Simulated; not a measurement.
# Ga2KHo, PBE: a self-consistent calculation at fixed positions

Program: an electronic-structure code (development build), plane waves with its own PAW datasets. The cell is a known structure type with other elements put in, then strained and with its atoms displaced. It was generated, and needn't be a real material.

## Input

Lengths are in Å, energies in eV and positions fractional. Keys for the starting density, mixing and convergence are left out.

```yaml
crystal:
  lattice:
    - [2.029402, 3.523001, -0.014877]
    - [-1.986232, 3.498076, 0.005409]
    - [-0.051128, -2.350259, 7.339489]
  atoms:
    - { symbol: Ga, position: [0.270418, 0.258847, 0.798383] }
    - { symbol: Ga, position: [0.729621, 0.752087, 0.208318] }
    - { symbol: K, position: [0.505285, 0.510116, 0.501271] }
    - { symbol: Ho, position: [0.012359, 0.997849, 0.999324] }
kpoints:
  mp_grid: { grid: [5, 5, 3], shift: [0.0, 0.0, 0.0] }
magnetization:
  spin_polarized: false
scf:
  occupations: { method: fermi_dirac }
  lower_state_search: "off"
hamiltonian:
  pseudopotentials: { kind: paw }
  xc: pbe
basis:
  ecutwfc: 420
```

## Result

- Free energy: -20419.8471 eV per cell, -5104.9618 eV per atom (its zero depends on the PAW datasets)
- Energy extrapolated to zero smearing: -20419.4914 eV per cell
- Valence electrons: 56
- k-points at the start of the run: 38
- Spin: not polarised

Electrons near each atom are the smooth valence density's integral over a sphere (radii in Å: Ga 1.40, K 1.40, Ho 1.40). The spheres may overlap, only waves up to 11 Å⁻¹ are summed, and the values aren't ionic charges.

| Atom | Electrons |
|---|---|
| Ga 1 | 11.96 |
| Ga 2 | 11.93 |
| K 3 | 7.93 |
| Ho 4 | 19.10 |

Long-wave Fourier components of the smooth valence density, as its integral over the cell times exp(-iG·r), in electrons:

| h k l | d, Å | Re | Im |
|---|---|---|---|
| 0 0 1 | 7.336 | 18.1 | 0.00 |
| 0 0 2 | 3.668 | 4.30 | 0.75 |
| 1 1 -1 | 3.468 | 6.47 | -0.48 |
| 1 0 0 | 3.455 | 6.52 | -0.97 |
| 0 1 0 | 3.429 | 8.64 | 0.57 |
| 1 0 -1 | 3.349 | 1.07 | -1.74 |
| 1 1 0 | 3.342 | 1.05 | -0.82 |
| 0 1 -1 | 3.300 | 1.47 | 0.08 |
| 1 1 -2 | 2.963 | 34.7 | -1.24 |
| 0 1 1 | 2.943 | 35.3 | -1.07 |
| 1 0 1 | 2.942 | 34.6 | -1.52 |
| 1 0 -2 | 2.755 | 0.76 | -1.32 |
| 1 1 1 | 2.741 | 0.90 | 0.13 |
| 0 1 -2 | 2.714 | -0.80 | 0.21 |

This state isn't known to be the ground state.
